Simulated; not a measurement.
# FeBr2O2H4, a composed functional: a self-consistent calculation at fixed positions

Program: an electronic-structure code (development build), plane waves with its own PAW datasets. The cell is a known structure type with other elements put in, at an estimated volume. It was generated, and needn't be a real material.

## Input

Lengths are in Å, energies in eV and positions fractional. Keys for the starting density, mixing and convergence are left out.

```yaml
crystal:
  lattice:
    - [3.758044, 4.367608, 0.0]
    - [3.758044, -4.367608, 0.0]
    - [0.528814, 0.0, -3.678846]
  atoms:
    - { symbol: Fe, position: [0.0, 0.0, 0.0] }
    - { symbol: Br, position: [0.23866, 0.23866, 0.44156] }
    - { symbol: Br, position: [0.76134, 0.76134, 0.55844] }
    - { symbol: O, position: [0.24273, 0.75727, 0.0] }
    - { symbol: O, position: [0.75727, 0.24273, 0.0] }
    - { symbol: H, position: [0.4224, 0.7704, 0.901] }
    - { symbol: H, position: [0.2296, 0.5776, 0.099] }
    - { symbol: H, position: [0.5776, 0.2296, 0.099] }
    - { symbol: H, position: [0.7704, 0.4224, 0.901] }
kpoints:
  mp_grid: { grid: [3, 3, 5], shift: [0.5, 0.5, 0.5] }
magnetization:
  spin_polarized: false
scf:
  occupations: { method: gaussian, width: 0.0945 }
  lower_state_search: "off"
hamiltonian:
  pseudopotentials: { kind: paw }
  xc: { exchange: pbe, correlation: lyp }
basis:
  ecutwfc: 420
```

## Result

- Free energy: -11247.1744 eV per cell, -1249.6860 eV per atom (its zero depends on the PAW datasets)
- Energy extrapolated to zero smearing: -11247.1743 eV per cell
- Valence electrons: 46
- k-points at the start of the run: 16
- Spin: not polarised

Electrons near each atom are the smooth valence density's integral over a sphere (radii in Å: Fe 1.40, Br 1.40, O 0.95, H 0.66). The spheres may overlap, only waves up to 11 Å⁻¹ are summed, and the values aren't ionic charges.

| Atom | Electrons |
|---|---|
| Fe 1 | 15.37 |
| Br 2 | 6.11 |
| Br 3 | 6.11 |
| O 4 | 5.85 |
| O 5 | 5.85 |
| H 6 | 0.86 |
| H 7 | 0.86 |
| H 8 | 0.86 |
| H 9 | 0.86 |

Long-wave Fourier components of the smooth valence density, as its integral over the cell times exp(-iG·r), in electrons:

| h k l | d, Å | Re | Im |
|---|---|---|---|
| 0 1 0 | 5.664 | 14.4 | 0.00 |
| 1 0 0 | 5.664 | 14.4 | 0.00 |
| 1 -1 0 | 4.368 | 10.3 | 0.00 |
| 1 1 0 | 3.720 | 15.7 | 0.00 |
| 0 0 1 | 3.679 | 17.0 | 0.00 |
| 0 1 1 | 3.250 | 8.50 | 0.00 |
| 1 0 1 | 3.250 | 8.50 | 0.00 |
| 0 1 -1 | 2.943 | 13.0 | 0.00 |
| 1 0 -1 | 2.943 | 13.0 | 0.00 |
| 0 2 0 | 2.832 | -3.09 | 0.00 |
| 2 0 0 | 2.832 | -3.09 | 0.00 |
| 1 1 1 | 2.824 | 25.4 | 0.00 |
| 1 -1 1 | 2.814 | -3.08 | 0.00 |
| 1 -1 -1 | 2.814 | -3.08 | 0.00 |

This state isn't known to be the ground state.
